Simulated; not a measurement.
# LuNi, r2SCAN: a self-consistent calculation at fixed positions

Program: an electronic-structure code (development build), plane waves with its own PAW datasets. The cell is a known structure type with other elements put in, then strained and with its atoms displaced. It was generated, and needn't be a real material.

## Input

Lengths are in Å, energies in eV and positions fractional. Keys for the starting density, mixing and convergence are left out.

```yaml
crystal:
  lattice:
    - [3.266294, 0.06901, 0.104048]
    - [0.06901, 3.18722, 0.058165]
    - [0.104048, 0.058165, 3.32637]
  atoms:
    - { symbol: Lu, position: [0.432576, 0.518854, 0.472362] }
    - { symbol: Ni, position: [0.980286, 0.106865, 0.950266] }
kpoints:
  mp_grid: { grid: [6, 6, 5], shift: [0.0, 0.5, 0.0] }
magnetization:
  spin_polarized: false
scf:
  occupations: { method: gaussian, width: 0.1138 }
  lower_state_search: "off"
hamiltonian:
  pseudopotentials: { kind: paw }
  xc: r2scan
basis:
  ecutwfc: 500
```

## Result

- Free energy: -20589.5458 eV per cell, -10294.7729 eV per atom (its zero depends on the PAW datasets)
- Energy extrapolated to zero smearing: -20589.5395 eV per cell
- Valence electrons: 43
- k-points at the start of the run: 90
- Spin: not polarised

Electrons near each atom are the smooth valence density's integral over a sphere (radii in Å: Lu 1.40, Ni 1.38). The spheres may overlap, only waves up to 11 Å⁻¹ are summed, and the values aren't ionic charges.

| Atom | Electrons |
|---|---|
| Lu 1 | 23.10 |
| Ni 2 | 17.75 |

Long-wave Fourier components of the smooth valence density, as its integral over the cell times exp(-iG·r), in electrons:

| h k l | d, Å | Re | Im |
|---|---|---|---|
| 0 0 1 | 3.320 | -4.28 | 1.28 |
| 1 0 0 | 3.259 | -2.30 | -5.67 |
| 0 1 0 | 3.184 | -6.67 | -6.68 |
| 1 0 1 | 2.401 | 23.1 | 13.4 |
| 0 1 1 | 2.338 | 25.5 | -3.34 |
| 1 1 0 | 2.326 | 23.8 | -1.81 |
| 0 1 -1 | 2.260 | 19.8 | -13.6 |
| 1 0 -1 | 2.257 | 24.9 | 1.30 |
| 1 -1 0 | 2.232 | 19.9 | 15.3 |
| 1 1 1 | 1.970 | -1.04 | -8.12 |
| 1 -1 1 | 1.869 | -4.46 | 1.10 |
| 1 1 -1 | 1.846 | -5.14 | -8.85 |
| 1 -1 -1 | 1.836 | -2.15 | 0.35 |
| 0 0 2 | 1.660 | 16.5 | 8.56 |

This state isn't known to be the ground state.
